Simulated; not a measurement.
# GaTiCo2, PBE +U: a self-consistent calculation at fixed positions

Program: an electronic-structure code (development build), plane waves with its own PAW datasets. The cell is strained, with displaced atoms. It was generated, and needn't be a real material.

## Input

Lengths are in Å, energies in eV and positions fractional. Keys for the starting density, mixing and convergence are left out.

```yaml
crystal:
  lattice:
    - [0.005263, 2.91393, 2.862002]
    - [3.093757, -0.147189, 3.014455]
    - [2.926967, 2.899594, 0.0196]
  atoms:
    - { symbol: Ga, position: [0.960809, 0.007054, 0.021867] }
    - { symbol: Ti, position: [0.516789, 0.486905, 0.493405] }
    - { symbol: Co, position: [0.217421, 0.301839, 0.248723] }
    - { symbol: Co, position: [0.733388, 0.772307, 0.786537] }
kpoints:
  mp_grid: { grid: [5, 5, 5], shift: [0.5, 0.0, 0.5] }
magnetization:
  spin_polarized: false
scf:
  occupations: { method: fermi_dirac }
  lower_state_search: "off"
hamiltonian:
  pseudopotentials: { kind: paw }
  xc: pbe
  hubbard:
    projectors: all-electron-ortho-atomic
    sites:
      - { species: Co, l: d, u_eff: 3.15 }
      - { species: Ti, l: d, u_eff: 3.49 }
basis:
  ecutwfc: 420
```

## Result

- Free energy: -16528.2874 eV per cell, -4132.0719 eV per atom (its zero depends on the PAW datasets)
- Energy extrapolated to zero smearing: -16528.2307 eV per cell
- Valence electrons: 59
- k-points at the start of the run: 63
- Spin: not polarised

Electrons near each atom are the smooth valence density's integral over a sphere (radii in Å: Ga 1.40, Ti 1.40, Co 1.39). The spheres may overlap, only waves up to 11 Å⁻¹ are summed, and the values aren't ionic charges.

| Atom | Electrons |
|---|---|
| Ga 1 | 12.42 |
| Ti 2 | 11.07 |
| Co 3 | 16.98 |
| Co 4 | 16.92 |

Eigenvalues of the Hubbard occupation matrices (for one spin):

- Ti 2 3d: 0.16 0.17 0.31 0.36 0.38
- Co 3 3d: 0.71 0.74 0.86 0.87 0.87
- Co 4 3d: 0.70 0.74 0.86 0.87 0.88

Long-wave Fourier components of the smooth valence density, as the integral over the cell of the density times exp(-iG·r), in electrons:

| h k l | d, Å | Re | Im |
|---|---|---|---|
| 0 1 0 | 3.611 | -0.78 | -0.54 |
| 1 1 1 | 3.382 | -0.28 | 0.86 |
| 1 0 0 | 3.371 | 2.87 | 3.41 |
| 0 0 1 | 3.353 | 4.88 | -2.01 |
| 0 1 1 | 3.001 | -7.74 | 7.85 |
| 1 0 1 | 2.975 | -8.71 | -0.56 |
| 1 1 0 | 2.923 | -9.08 | 3.61 |
| 1 -1 0 | 2.170 | 31.0 | 8.79 |
| 1 2 1 | 2.155 | 31.1 | -7.69 |
| 0 1 -1 | 2.131 | 32.0 | -1.52 |
| 1 1 2 | 2.060 | 30.3 | -5.91 |
| 2 1 1 | 2.042 | 30.9 | 1.05 |
| 1 0 -1 | 2.037 | 30.0 | 7.01 |
| 0 2 1 | 1.868 | 3.09 | -3.02 |

This state isn't known to be the ground state. Spin polarisation was switched off, and a magnetic state may lie much lower.
